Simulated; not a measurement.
# Si6C6, PBE: a self-consistent calculation at fixed positions

Program: an electronic-structure code (development build), plane waves with its own PAW datasets. The cell is strained, with displaced atoms. It was generated, and needn't be a real material.

## Input

Lengths are in Å, energies in eV and positions fractional. Keys for the starting density, mixing and convergence are left out.

```yaml
crystal:
  lattice:
    - [3.173231, 0.013687, -0.009373]
    - [1.574753, -2.660751, -0.003112]
    - [0.04605, 0.008922, -15.100792]
  atoms:
    - { symbol: Si, position: [0.834151, 0.346042, 0.137892] }
    - { symbol: Si, position: [0.191406, 0.670948, 0.641067] }
    - { symbol: Si, position: [0.485311, 0.99299, 0.475333] }
    - { symbol: Si, position: [0.515047, 0.988484, 0.979841] }
    - { symbol: Si, position: [0.17889, 0.657462, 0.31099] }
    - { symbol: Si, position: [0.860485, 0.299486, 0.803706] }
    - { symbol: C, position: [0.529642, 0.976214, 0.348205] }
    - { symbol: C, position: [0.482051, 0.037672, 0.847849] }
    - { symbol: C, position: [0.892874, 0.280595, 0.0186] }
    - { symbol: C, position: [0.16041, 0.69334, 0.514459] }
    - { symbol: C, position: [0.200484, 0.678916, 0.180382] }
    - { symbol: C, position: [0.825605, 0.350211, 0.688202] }
kpoints:
  mp_grid: { grid: [7, 7, 2], shift: [0.0, 0.0, 0.0] }
magnetization:
  spin_polarized: false
scf:
  occupations: { method: gaussian, width: 0.0211 }
  lower_state_search: "off"
hamiltonian:
  pseudopotentials: { kind: paw }
  xc: pbe
basis:
  ecutwfc: 420
```

## Result

- Free energy: -5321.5919 eV per cell, -443.4660 eV per atom (its zero depends on the PAW datasets)
- Energy extrapolated to zero smearing: -5321.5919 eV per cell
- Valence electrons: 48
- k-points at the start of the run: 50
- Spin: not polarised

Electrons near each atom are the smooth valence density's integral over a sphere (radii in Å: Si 1.40, C 1.06). The spheres may overlap, only waves up to 11 Å⁻¹ are summed, and the values aren't ionic charges.

| Atom | Electrons |
|---|---|
| Si 1 | 4.56 |
| Si 2 | 4.26 |
| Si 3 | 4.43 |
| Si 4 | 4.32 |
| Si 5 | 4.36 |
| Si 6 | 4.62 |
| C 7 | 4.22 |
| C 8 | 4.12 |
| C 9 | 4.29 |
| C 10 | 4.21 |
| C 11 | 4.14 |
| C 12 | 4.25 |

Long-wave Fourier components of the smooth valence density, as its integral over the cell times exp(-iG·r), in electrons:

| h k l | d, Å | Re | Im |
|---|---|---|---|
| 0 0 1 | 15.101 | 0.09 | -0.01 |
| 0 0 2 | 7.550 | -0.11 | -0.26 |
| 0 0 3 | 5.034 | -0.02 | -1.36 |
| 0 0 4 | 3.775 | 0.41 | -0.56 |
| 0 0 5 | 3.020 | -0.36 | 0.33 |
| 1 0 0 | 2.738 | 0.21 | -0.61 |
| 1 1 0 | 2.717 | 0.70 | -0.54 |
| 1 0 1 | 2.696 | -2.52 | 2.99 |
| 1 0 -1 | 2.691 | 3.72 | 2.33 |
| 1 1 1 | 2.676 | 2.78 | -3.68 |
| 1 1 -1 | 2.672 | -3.03 | -2.98 |
| 0 1 0 | 2.667 | 0.93 | -0.10 |
| 0 1 -1 | 2.627 | -3.52 | -4.02 |
| 0 1 1 | 2.626 | 4.29 | -4.53 |

This state isn't known to be the ground state.
